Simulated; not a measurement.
# Co3S2Sn2, r2SCAN: a self-consistent calculation at fixed positions

Program: an electronic-structure code (development build), plane waves with its own PAW datasets. The cell is strained, with displaced atoms. It was generated, and needn't be a real material.

## Input

Lengths are in Å, energies in eV and positions fractional. Keys for the starting density, mixing and convergence are left out.

```yaml
crystal:
  lattice:
    - [2.6838, 4.684737, -0.015077]
    - [-2.705403, 4.69721, -0.011453]
    - [0.004241, -3.139823, 4.435754]
  atoms:
    - { symbol: Co, position: [0.982606, 0.002025, 0.50266] }
    - { symbol: Co, position: [0.515112, 0.984391, 0.47968] }
    - { symbol: Co, position: [0.004464, 0.492877, 0.504969] }
    - { symbol: S, position: [0.282323, 0.274864, 0.844577] }
    - { symbol: S, position: [0.717356, 0.711956, 0.146272] }
    - { symbol: Sn, position: [0.499653, 0.508518, 0.488318] }
    - { symbol: Sn, position: [0.996798, 0.004864, 0.978151] }
kpoints:
  mp_grid: { grid: [4, 4, 4], shift: [0.0, 0.0, 0.0] }
magnetization:
  spin_polarized: false
scf:
  occupations: { method: gaussian, width: 0.0996 }
  lower_state_search: "off"
hamiltonian:
  pseudopotentials: { kind: paw }
  xc: r2scan
basis:
  ecutwfc: 500
```

## Result

- Free energy: -29285.0299 eV per cell, -4183.5757 eV per atom (its zero depends on the PAW datasets)
- Energy extrapolated to zero smearing: -29285.0142 eV per cell
- Valence electrons: 91
- k-points at the start of the run: 36
- Spin: not polarised

Electrons near each atom are the smooth valence density's integral over a sphere (radii in Å: Co 1.39, S 1.32, Sn 1.40). The spheres may overlap, only waves up to 11 Å⁻¹ are summed, and the values aren't ionic charges.

| Atom | Electrons |
|---|---|
| Co 1 | 17.17 |
| Co 2 | 17.17 |
| Co 3 | 17.12 |
| S 4 | 5.53 |
| S 5 | 5.64 |
| Sn 6 | 12.29 |
| Sn 7 | 12.25 |

Long-wave Fourier components of the smooth valence density, as its integral over the cell times exp(-iG·r), in electrons:

| h k l | d, Å | Re | Im |
|---|---|---|---|
| 1 1 -1 | 4.431 | 12.8 | -3.06 |
| 0 0 1 | 4.427 | -39.3 | -0.35 |
| 0 1 0 | 4.414 | 13.0 | 0.77 |
| 1 0 0 | 4.395 | 13.0 | 2.78 |
| 0 1 -1 | 3.830 | -1.37 | -1.51 |
| 1 0 -1 | 3.824 | -1.46 | -6.61 |
| 1 1 0 | 3.821 | -1.26 | 0.22 |
| 1 1 -2 | 2.717 | 5.57 | 0.04 |
| 1 2 -1 | 2.710 | 6.91 | -5.03 |
| 0 1 1 | 2.706 | 5.97 | -1.05 |
| 1 0 1 | 2.700 | 5.61 | 1.79 |
| 2 1 -1 | 2.699 | 7.45 | -1.58 |
| 1 -1 0 | 2.695 | 7.10 | 5.25 |
| 1 2 -2 | 2.316 | 12.4 | 3.96 |

This state isn't known to be the ground state.
